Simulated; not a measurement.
# Pb8Pd24, PBE: a self-consistent calculation at fixed positions

Program: an electronic-structure code (development build), plane waves with its own PAW datasets. The cell is a crystal's, with a point defect. It was generated, and needn't be a real material.

## Input

Lengths are in Å, energies in eV and positions fractional. Keys for the starting density, mixing and convergence are left out.

```yaml
crystal:
  lattice:
    - [8.194088, 0.001025, 0.088014]
    - [0.001025, 7.916708, -0.030193]
    - [0.088014, -0.030193, 8.177663]
  atoms:
    - { symbol: Pb, position: [0.992842, 0.997178, 0.006713] }
    - { symbol: Pd, position: [0.002833, 0.491146, 0.999614] }
    - { symbol: Pb, position: [0.493265, 0.996179, 0.999307] }
    - { symbol: Pb, position: [0.512152, 0.004853, 0.491595] }
    - { symbol: Pb, position: [0.51603, 0.4962, 0.014938] }
    - { symbol: Pb, position: [0.509362, 0.516261, 0.505712] }
    - { symbol: Pb, position: [0.999021, 0.00166, 0.504889] }
    - { symbol: Pb, position: [0.007896, 0.507422, 0.499562] }
    - { symbol: Pd, position: [0.502268, 0.255752, 0.240051] }
    - { symbol: Pd, position: [0.507076, 0.74542, 0.246152] }
    - { symbol: Pd, position: [0.000988, 0.242804, 0.254385] }
    - { symbol: Pd, position: [0.011213, 0.249003, 0.743446] }
    - { symbol: Pd, position: [0.995174, 0.756999, 0.238843] }
    - { symbol: Pd, position: [0.001985, 0.754364, 0.744871] }
    - { symbol: Pd, position: [0.495228, 0.251556, 0.75922] }
    - { symbol: Pd, position: [0.502602, 0.74567, 0.742867] }
    - { symbol: Pd, position: [0.244962, 0.010607, 0.245474] }
    - { symbol: Pd, position: [0.261032, 0.503732, 0.242522] }
    - { symbol: Pb, position: [0.743538, 0.998686, 0.256386] }
    - { symbol: Pd, position: [0.746691, 0.014464, 0.739227] }
    - { symbol: Pd, position: [0.743619, 0.500493, 0.262844] }
    - { symbol: Pd, position: [0.742497, 0.509265, 0.751817] }
    - { symbol: Pd, position: [0.260489, 0.006435, 0.743559] }
    - { symbol: Pd, position: [0.260548, 0.49798, 0.744577] }
    - { symbol: Pd, position: [0.245293, 0.250534, 0.999352] }
    - { symbol: Pd, position: [0.25446, 0.742433, 0.002512] }
    - { symbol: Pd, position: [0.75516, 0.237979, 0.991196] }
    - { symbol: Pd, position: [0.743469, 0.250435, 0.489765] }
    - { symbol: Pd, position: [0.756633, 0.746278, 0.999264] }
    - { symbol: Pd, position: [0.759081, 0.747704, 0.499246] }
    - { symbol: Pd, position: [0.247153, 0.250369, 0.513646] }
    - { symbol: Pd, position: [0.244002, 0.730544, 0.502602] }
kpoints:
  mp_grid: { grid: [3, 3, 3], shift: [0.0, 0.5, 0.0] }
magnetization:
  spin_polarized: false
scf:
  occupations: { method: fermi_dirac }
  lower_state_search: "off"
hamiltonian:
  pseudopotentials: { kind: paw }
  xc: pbe
basis:
  ecutwfc: 420
```

## Result

- Free energy: -262603.1510 eV per cell, -8206.3485 eV per atom (its zero depends on the PAW datasets)
- Energy extrapolated to zero smearing: -262602.9431 eV per cell
- Valence electrons: 544
- k-points at the start of the run: 14
- Spin: not polarised

Electrons near each atom are the smooth valence density's integral over a sphere (radii in Å: Pb 1.40, Pd 1.40). The spheres may overlap, only waves up to 11 Å⁻¹ are summed, and the values aren't ionic charges.

| Atom | Electrons |
|---|---|
| Pb 1 | 12.22 |
| Pd 2 | 17.19 |
| Pb 3 | 12.21 |
| Pb 4 | 12.24 |
| Pb 5 | 12.23 |
| Pb 6 | 12.25 |
| Pb 7 | 12.23 |
| Pb 8 | 12.19 |
| Pd 9 | 17.42 |
| Pd 10 | 17.44 |
| Pd 11 | 17.35 |
| Pd 12 | 17.32 |
| Pd 13 | 17.36 |
| Pd 14 | 17.31 |
| Pd 15 | 17.36 |
| Pd 16 | 17.38 |
| Pd 17 | 17.32 |
| Pd 18 | 17.32 |
| Pb 19 | 12.39 |
| Pd 20 | 17.36 |
| Pd 21 | 17.37 |
| Pd 22 | 17.32 |
| Pd 23 | 17.34 |
| Pd 24 | 17.34 |
| Pd 25 | 17.32 |
| Pd 26 | 17.28 |
| Pd 27 | 17.36 |
| Pd 28 | 17.42 |
| Pd 29 | 17.35 |
| Pd 30 | 17.46 |
| Pd 31 | 17.36 |
| Pd 32 | 17.38 |

Long-wave Fourier components of the smooth valence density, as the integral over the cell of the density times exp(-iG·r), in electrons:

| h k l | d, Å | Re | Im |
|---|---|---|---|
| 1 0 0 | 8.193 | 1.66 | -2.35 |
| 0 0 1 | 8.176 | 2.70 | 4.25 |
| 0 1 0 | 7.917 | -10.6 | -1.48 |
| 1 0 1 | 5.851 | 2.67 | -3.05 |
| 1 0 -1 | 5.726 | 2.52 | -2.44 |
| 0 1 -1 | 5.709 | -5.01 | -6.14 |
| 1 1 0 | 5.694 | -2.78 | -1.10 |
| 1 -1 0 | 5.692 | 5.24 | -1.16 |
| 0 1 1 | 5.666 | -1.03 | 1.65 |
| 1 -1 1 | 4.717 | -8.80 | -3.75 |
| 1 1 1 | 4.694 | -8.91 | -4.99 |
| 1 1 -1 | 4.652 | 0.10 | 3.62 |
| 1 -1 -1 | 4.628 | 0.18 | -1.36 |
| 2 0 0 | 4.096 | -26.7 | -5.25 |

This state isn't known to be the ground state.
